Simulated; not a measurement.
# Eu2Ge2S8Li4, a composed functional: a self-consistent calculation at fixed positions

Program: an electronic-structure code (development build), plane waves with its own PAW datasets. The cell is a slab in vacuum. It was generated, and needn't be a real material.

## Input

Lengths are in Å, energies in eV and positions fractional. Keys for the starting density, mixing and convergence are left out.

```yaml
crystal:
  lattice:
    - [6.060555, 0.0, 0.0]
    - [-2.388193, 5.589132, 0.0]
    - [0.0, 0.0, 26.48657713]
  atoms:
    - { symbol: Eu, position: [0.702533, 0.308088, 0.45813253] }
    - { symbol: Eu, position: [0.295233, 0.708904, 0.65611513] }
    - { symbol: Ge, position: [0.358583, 0.612261, 0.36803642] }
    - { symbol: Ge, position: [0.931486, 0.024372, 0.56140482] }
    - { symbol: S, position: [0.353193, 0.225459, 0.36530379] }
    - { symbol: S, position: [0.914092, 0.620276, 0.55587455] }
    - { symbol: S, position: [0.062762, 0.635092, 0.37818349] }
    - { symbol: S, position: [0.604334, 0.006151, 0.5532921] }
    - { symbol: S, position: [0.544502, 0.756162, 0.43893327] }
    - { symbol: S, position: [0.191284, 0.221625, 0.62029709] }
    - { symbol: S, position: [0.149174, 0.210449, 0.48919724] }
    - { symbol: S, position: [0.710457, 0.656895, 0.67908273] }
    - { symbol: Li, position: [0.048095, 0.005416, 0.42005453] }
    - { symbol: Li, position: [0.560004, 0.357358, 0.60383955] }
    - { symbol: Li, position: [0.740611, 0.252219, 0.32091727] }
    - { symbol: Li, position: [0.268498, 0.65228, 0.51949151] }
kpoints:
  mp_grid: { grid: [3, 3, 1], shift: [0.5, 0.0, 0.0] }
magnetization:
  spin_polarized: false
scf:
  occupations: { method: fermi_dirac, width: 0.0102 }
  lower_state_search: "off"
hamiltonian:
  pseudopotentials: { kind: paw }
  xc: { exchange: { b88: 0.64, slater: 0.36 }, correlation: lyp }
efield:
  axis: 3
  dipole_correction: true
  amplitude: 0.189
basis:
  ecutwfc: 420
```

## Result

- Free energy: -33788.9527 eV per cell, -2111.8095 eV per atom (its zero depends on the PAW datasets)
- Energy extrapolated to zero smearing: -33788.9459 eV per cell
- Valence electrons: 122
- k-points at the start of the run: 5
- Spin: not polarised

Electrons near each atom are the smooth valence density's integral over a sphere (radii in Å: Eu 1.40, Ge 1.40, S 1.32, Li 1.40). The spheres may overlap, only waves up to 11 Å⁻¹ are summed, and the values aren't ionic charges.

| Atom | Electrons |
|---|---|
| Eu 1 | 14.59 |
| Eu 2 | 14.60 |
| Ge 3 | 13.69 |
| Ge 4 | 13.53 |
| S 5 | 5.29 |
| S 6 | 5.29 |
| S 7 | 5.72 |
| S 8 | 5.63 |
| S 9 | 5.35 |
| S 10 | 5.39 |
| S 11 | 5.35 |
| S 12 | 5.14 |
| Li 13 | 3.03 |
| Li 14 | 3.05 |
| Li 15 | 2.31 |
| Li 16 | 2.81 |

Long-wave Fourier components of the smooth valence density, as its integral over the cell times exp(-iG·r), in electrons:

| h k l | d, Å | Re | Im |
|---|---|---|---|
| 0 0 1 | 26.487 | -94.8 | 4.85 |
| 0 0 2 | 13.243 | 34.9 | -2.78 |
| 0 0 3 | 8.829 | 14.3 | -3.63 |
| 0 0 4 | 6.622 | -26.1 | 5.45 |
| 0 1 0 | 5.589 | -8.02 | 5.72 |
| 1 0 0 | 5.573 | -4.41 | -6.89 |
| 0 1 1 | 5.469 | -7.74 | 8.95 |
| 0 1 -1 | 5.469 | 12.0 | -5.98 |
| 1 0 1 | 5.454 | -0.08 | 6.58 |
| 1 0 -1 | 5.454 | 0.62 | -6.01 |
| 0 0 5 | 5.297 | 9.52 | 0.97 |
| 0 1 2 | 5.149 | 18.4 | -30.2 |
| 0 1 -2 | 5.149 | 1.20 | -1.57 |
| 1 0 2 | 5.137 | 9.31 | 2.94 |

This state isn't known to be the ground state.
